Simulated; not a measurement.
# Te3BiCo6, r2SCAN: a self-consistent calculation at fixed positions

Program: an electronic-structure code (development build), plane waves with its own PAW datasets. The cell is a crystal's, with a point defect. It was generated, and needn't be a real material.

## Input

Lengths are in Å, energies in eV and positions fractional. Keys for the starting density, mixing and convergence are left out.

```yaml
crystal:
  lattice:
    - [-7.449185, 0.063458, -0.11314]
    - [0.054364, -0.107058, 3.573069]
    - [-0.024144, 6.027476, 1.606328]
  atoms:
    - { symbol: Te, position: [0.751625, 0.25504, 0.491701] }
    - { symbol: Bi, position: [0.241646, 0.72346, 0.50567] }
    - { symbol: Co, position: [0.932787, 0.665022, 0.673875] }
    - { symbol: Co, position: [0.062632, 0.34186, 0.329354] }
    - { symbol: Co, position: [0.443394, 0.338787, 0.318434] }
    - { symbol: Co, position: [0.559392, 0.662091, 0.662938] }
    - { symbol: Te, position: [0.99168, 0.010271, 0.001595] }
    - { symbol: Te, position: [0.495288, 0.996085, 0.989207] }
    - { symbol: Co, position: [0.741571, 0.500344, 0.06932] }
    - { symbol: Co, position: [0.250677, 0.52591, 0.936396] }
kpoints:
  mp_grid: { grid: [3, 5, 3], shift: [0.5, 0.5, 0.0] }
magnetization:
  spin_polarized: false
scf:
  occupations: { method: methfessel_paxton, width: 0.0214 }
  lower_state_search: "off"
hamiltonian:
  pseudopotentials: { kind: paw }
  xc: r2scan
basis:
  ecutwfc: 500
```

## Result

- Free energy: -64180.5223 eV per cell, -6418.0522 eV per atom (its zero depends on the PAW datasets)
- Energy extrapolated to zero smearing: -64180.5222 eV per cell
- Valence electrons: 165
- k-points at the start of the run: 23
- Spin: not polarised

Electrons near each atom are the smooth valence density's integral over a sphere (radii in Å: Te 1.40, Bi 1.40, Co 1.39). The spheres may overlap, only waves up to 11 Å⁻¹ are summed, and the values aren't ionic charges.

| Atom | Electrons |
|---|---|
| Te 1 | 14.45 |
| Bi 2 | 13.28 |
| Co 3 | 16.85 |
| Co 4 | 16.92 |
| Co 5 | 16.78 |
| Co 6 | 16.82 |
| Te 7 | 14.27 |
| Te 8 | 14.30 |
| Co 9 | 16.79 |
| Co 10 | 16.76 |

Long-wave Fourier components of the smooth valence density, as its integral over the cell times exp(-iG·r), in electrons:

| h k l | d, Å | Re | Im |
|---|---|---|---|
| 1 0 0 | 7.446 | -0.62 | 2.12 |
| 0 0 1 | 6.072 | 0.42 | -0.71 |
| 1 0 1 | 4.742 | -7.98 | -1.76 |
| 1 0 -1 | 4.670 | 5.40 | -2.13 |
| 2 0 0 | 3.723 | 13.3 | -0.17 |
| 0 1 0 | 3.479 | -36.3 | 0.68 |
| 0 1 1 | 3.369 | -30.5 | 3.87 |
| 2 0 1 | 3.196 | -5.64 | 2.13 |
| 1 -1 0 | 3.193 | -2.67 | 1.45 |
| 2 0 -1 | 3.152 | -1.61 | 2.14 |
| 1 1 0 | 3.112 | 4.13 | 0.65 |
| 1 -1 -1 | 3.097 | 10.3 | 0.81 |
| 1 1 1 | 3.043 | -8.15 | -1.33 |
| 0 0 2 | 3.036 | 24.8 | -0.48 |

This state isn't known to be the ground state.
